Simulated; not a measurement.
# O3K, PBEsol: a self-consistent calculation at fixed positions

Program: an electronic-structure code (development build), plane waves with its own PAW datasets. The cell is a crystal's, with a point defect. It was generated, and needn't be a real material.

## Input

Lengths are in Å, energies in eV and positions fractional. Keys for the starting density, mixing and convergence are left out.

```yaml
crystal:
  lattice:
    - [3.104062, 1.813679, 2.746508]
    - [-3.006012, 1.750937, 2.672314]
    - [-0.00531, -3.60789, 2.739386]
  atoms:
    - { symbol: O, position: [0.46171, 0.0829, 0.545954] }
    - { symbol: O, position: [0.538714, 0.54196, 0.08944] }
    - { symbol: O, position: [0.107778, 0.54931, 0.588503] }
    - { symbol: K, position: [0.000864, 0.105933, 0.958687] }
kpoints:
  mp_grid: { grid: [4, 4, 4], shift: [0.0, 0.0, 0.5] }
magnetization:
  spin_polarized: false
scf:
  occupations: { method: gaussian, width: 0.1424 }
  lower_state_search: "off"
hamiltonian:
  pseudopotentials: { kind: paw }
  xc: pbesol
basis:
  ecutwfc: 420
```

## Result

- Free energy: -3184.6358 eV per cell, -796.1590 eV per atom (its zero depends on the PAW datasets)
- Energy extrapolated to zero smearing: -3184.5652 eV per cell
- Valence electrons: 27
- k-points at the start of the run: 32
- Spin: not polarised

Electrons near each atom are the smooth valence density's integral over a sphere (radii in Å: O 0.95, K 1.40). The spheres may overlap, only waves up to 11 Å⁻¹ are summed, and the values aren't ionic charges.

| Atom | Electrons |
|---|---|
| O 1 | 5.08 |
| O 2 | 5.09 |
| O 3 | 5.10 |
| K 4 | 7.82 |

Long-wave Fourier components of the smooth valence density, as the integral over the cell of the density times exp(-iG·r), in electrons:

| h k l | d, Å | Re | Im |
|---|---|---|---|
| 0 0 1 | 4.520 | 1.44 | 3.15 |
| 1 0 0 | 4.512 | 0.57 | -3.30 |
| 0 1 0 | 4.374 | -0.30 | -3.69 |
| 1 0 1 | 3.266 | 5.14 | 8.65 |
| 1 1 0 | 3.235 | 1.39 | -0.58 |
| 0 1 1 | 3.222 | 1.75 | 0.97 |
| 1 0 -1 | 3.125 | 0.31 | -0.01 |
| 0 1 -1 | 3.069 | -1.07 | -3.35 |
| 1 -1 0 | 3.054 | 1.15 | 1.79 |
| 1 1 1 | 2.719 | 9.52 | -11.3 |
| 1 1 -1 | 2.550 | 13.4 | -4.70 |
| 1 -1 -1 | 2.535 | 12.5 | 7.62 |
| 1 -1 1 | 2.526 | 11.3 | 0.20 |
| 0 0 2 | 2.260 | 8.72 | -5.90 |

This state isn't known to be the ground state.
